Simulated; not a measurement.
# MoRhSr2O6, PBE: a self-consistent calculation at fixed positions

Program: an electronic-structure code (development build), plane waves with its own PAW datasets. The cell is a known structure type with other elements put in, then strained and with its atoms displaced. It was generated, and needn't be a real material.

## Input

Lengths are in Å, energies in eV and positions fractional. Keys for the starting density, mixing and convergence are left out.

```yaml
crystal:
  lattice:
    - [0.010852, 3.975649, 3.909924]
    - [3.668403, 0.040961, 3.879815]
    - [3.668562, 3.945699, 0.040802]
  atoms:
    - { symbol: Mo, position: [0.015509, 0.005005, 0.991527] }
    - { symbol: Rh, position: [0.491974, 0.498274, 0.513461] }
    - { symbol: Sr, position: [0.248586, 0.235199, 0.211715] }
    - { symbol: Sr, position: [0.710452, 0.731451, 0.804572] }
    - { symbol: O, position: [0.754299, 0.243245, 0.248134] }
    - { symbol: O, position: [0.239148, 0.744868, 0.238906] }
    - { symbol: O, position: [0.252126, 0.722817, 0.750714] }
    - { symbol: O, position: [0.765839, 0.233521, 0.75387] }
    - { symbol: O, position: [0.219153, 0.258549, 0.74896] }
    - { symbol: O, position: [0.749508, 0.721912, 0.235799] }
kpoints:
  mp_grid: { grid: [4, 4, 4], shift: [0.0, 0.5, 0.0] }
magnetization:
  spin_polarized: false
scf:
  occupations: { method: fermi_dirac }
  lower_state_search: "off"
hamiltonian:
  pseudopotentials: { kind: paw }
  xc: pbe
basis:
  ecutwfc: 420
```

## Result

- Free energy: -21854.6529 eV per cell, -2185.4653 eV per atom (its zero depends on the PAW datasets)
- Energy extrapolated to zero smearing: -21854.5733 eV per cell
- Valence electrons: 87
- k-points at the start of the run: 32
- Spin: not polarised

Electrons near each atom are the smooth valence density's integral over a sphere (radii in Å: Mo 1.40, Rh 1.40, Sr 1.40, O 0.95). The spheres may overlap, only waves up to 11 Å⁻¹ are summed, and the values aren't ionic charges.

| Atom | Electrons |
|---|---|
| Mo 1 | 14.36 |
| Rh 2 | 17.84 |
| Sr 3 | 8.16 |
| Sr 4 | 8.20 |
| O 5 | 5.89 |
| O 6 | 5.82 |
| O 7 | 6.00 |
| O 8 | 5.79 |
| O 9 | 5.89 |
| O 10 | 5.80 |

Long-wave Fourier components of the smooth valence density, as its integral over the cell times exp(-iG·r), in electrons:

| h k l | d, Å | Re | Im |
|---|---|---|---|
| 1 1 1 | 4.445 | -5.62 | -0.90 |
| 1 0 0 | 4.428 | -2.82 | -1.69 |
| 0 0 1 | 4.386 | 1.73 | 1.46 |
| 0 1 0 | 4.386 | -4.85 | -0.55 |
| 1 0 1 | 3.940 | 20.3 | -0.54 |
| 1 1 0 | 3.874 | 20.4 | -3.44 |
| 0 1 1 | 3.663 | 20.0 | -0.38 |
| 2 1 1 | 2.788 | 16.8 | -0.86 |
| 0 1 -1 | 2.737 | 15.8 | 1.95 |
| 1 1 2 | 2.687 | 15.0 | 0.28 |
| 1 -1 0 | 2.679 | 15.9 | 2.18 |
| 1 2 1 | 2.665 | 16.0 | -1.22 |
| 1 0 -1 | 2.658 | 15.0 | 1.05 |
| 2 1 2 | 2.370 | -2.85 | 0.11 |

This state isn't known to be the ground state.
